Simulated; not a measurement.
# Al2O2I2, r2SCAN: a self-consistent calculation at fixed positions

Program: an electronic-structure code (development build), plane waves with its own PAW datasets. The cell is a slab in vacuum. It was generated, and needn't be a real material.

## Input

Lengths are in Å, energies in eV and positions fractional. Keys for the starting density, mixing and convergence are left out.

```yaml
crystal:
  lattice:
    - [3.983679, 0.0, 0.0]
    - [0.000915, 4.13482, 0.0]
    - [0.0, 0.0, 20.211854]
  atoms:
    - { symbol: Al, position: [0.09364, 0.549806, 0.234322] }
    - { symbol: Al, position: [0.577177, 0.050334, 0.170117] }
    - { symbol: O, position: [0.092539, 0.026134, 0.176255] }
    - { symbol: O, position: [0.641726, 0.481476, 0.228167] }
    - { symbol: I, position: [0.118382, 0.043331, 0.324959] }
    - { symbol: I, position: [0.496263, 0.514921, 0.079474] }
kpoints:
  mp_grid: { grid: [5, 4, 1], shift: [0.5, 0.0, 0.0] }
magnetization:
  spin_polarized: false
scf:
  occupations: { method: cold, width: 0.0101 }
  lower_state_search: "off"
hamiltonian:
  pseudopotentials: { kind: paw }
  xc: r2scan
basis:
  ecutwfc: 500
```

## Result

- Free energy: -17277.6858 eV per cell, -2879.6143 eV per atom (its zero depends on the PAW datasets)
- Energy extrapolated to zero smearing: -17277.6858 eV per cell
- Valence electrons: 52
- k-points at the start of the run: 11
- Spin: not polarised

Electrons near each atom are the smooth valence density's integral over a sphere (radii in Å: Al 1.40, O 0.95, I 1.40). The spheres may overlap, only waves up to 11 Å⁻¹ are summed, and the values aren't ionic charges.

| Atom | Electrons |
|---|---|
| Al 1 | 2.21 |
| Al 2 | 2.12 |
| O 3 | 5.69 |
| O 4 | 5.71 |
| I 5 | 15.15 |
| I 6 | 15.15 |

Long-wave Fourier components of the smooth valence density, as the integral over the cell of the density times exp(-iG·r), in electrons:

| h k l | d, Å | Re | Im |
|---|---|---|---|
| 0 0 1 | 20.212 | 12.3 | -39.6 |
| 0 0 2 | 10.106 | -13.7 | -9.38 |
| 0 0 3 | 6.737 | 5.58 | -4.42 |
| 0 0 4 | 5.053 | -6.17 | -15.9 |
| 0 1 0 | 4.135 | -0.46 | -3.73 |
| 0 1 1 | 4.051 | -18.3 | -2.18 |
| 0 1 -1 | 4.051 | -10.7 | 6.09 |
| 0 0 5 | 4.042 | -10.9 | 0.76 |
| 1 0 0 | 3.984 | -2.22 | -7.52 |
| 1 0 1 | 3.909 | -19.8 | 0.07 |
| 1 0 -1 | 3.909 | -7.41 | 5.80 |
| 0 1 2 | 3.827 | -8.61 | 19.9 |
| 0 1 -2 | 3.827 | -13.7 | -12.9 |
| 1 0 2 | 3.706 | -5.98 | 17.6 |

This state isn't known to be the ground state.
